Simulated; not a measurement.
# W3Pb6, r2SCAN: a self-consistent calculation at fixed positions

Program: an electronic-structure code (development build), plane waves with its own PAW datasets. The cell is a known structure type with other elements put in, at an estimated volume. It was generated, and needn't be a real material.

## Input

Lengths are in Å, energies in eV and positions fractional. Keys for the starting density, mixing and convergence are left out.

```yaml
crystal:
  lattice:
    - [5.802157, 0.0, 0.0]
    - [-2.901078, 5.024821, 0.0]
    - [0.0, 0.0, 8.082179]
  atoms:
    - { symbol: W, position: [0.5, 0.5, 0.1667] }
    - { symbol: W, position: [0.0, 0.5, 0.83337] }
    - { symbol: W, position: [0.5, 0.0, 0.50003] }
    - { symbol: Pb, position: [0.8382, 0.1618, 0.1667] }
    - { symbol: Pb, position: [0.6764, 0.8382, 0.83337] }
    - { symbol: Pb, position: [0.8382, 0.6764, 0.50003] }
    - { symbol: Pb, position: [0.1618, 0.8382, 0.1667] }
    - { symbol: Pb, position: [0.3236, 0.1618, 0.83337] }
    - { symbol: Pb, position: [0.1618, 0.3236, 0.50003] }
kpoints:
  mp_grid: { grid: [4, 4, 3], shift: [0.0, 0.0, 0.0] }
magnetization:
  spin_polarized: false
scf:
  occupations: { method: gaussian, width: 0.0345 }
  lower_state_search: "off"
hamiltonian:
  pseudopotentials: { kind: paw }
  xc: r2scan
basis:
  ecutwfc: 500
```

## Result

- Free energy: -102705.1382 eV per cell, -11411.6820 eV per atom (its zero depends on the PAW datasets)
- Energy extrapolated to zero smearing: -102705.1378 eV per cell
- Valence electrons: 126
- k-points at the start of the run: 8
- Spin: not polarised

Electrons near each atom are the smooth valence density's integral over a sphere (radii in Å: W 1.40, Pb 1.40). The spheres may overlap, only waves up to 11 Å⁻¹ are summed, and the values aren't ionic charges.

| Atom | Electrons |
|---|---|
| W 1 | 11.92 |
| W 2 | 11.92 |
| W 3 | 11.92 |
| Pb 4 | 12.03 |
| Pb 5 | 12.03 |
| Pb 6 | 12.03 |
| Pb 7 | 12.03 |
| Pb 8 | 12.03 |
| Pb 9 | 12.03 |

Long-wave Fourier components of the smooth valence density, as its integral over the cell times exp(-iG·r), in electrons:

| h k l | d, Å | Re | Im |
|---|---|---|---|
| 0 1 0 | 5.025 | 2.29 | 0.00 |
| 1 0 0 | 5.025 | 2.29 | 0.00 |
| 1 -1 0 | 5.025 | 2.29 | 0.00 |
| 0 1 1 | 4.267 | -0.50 | 0.00 |
| 0 1 -1 | 4.267 | -0.50 | 0.00 |
| 1 0 1 | 4.267 | 0.25 | 0.43 |
| 1 0 -1 | 4.267 | 0.25 | -0.43 |
| 1 -1 1 | 4.267 | 0.25 | -0.43 |
| 1 -1 -1 | 4.267 | 0.25 | 0.43 |
| 1 1 0 | 2.901 | -21.3 | 0.00 |
| 1 -2 0 | 2.901 | -21.3 | 0.00 |
| 2 -1 0 | 2.901 | -21.3 | 0.00 |
| 1 1 1 | 2.731 | 19.9 | -34.4 |
| 1 1 -1 | 2.731 | 19.9 | 34.4 |

This state isn't known to be the ground state.
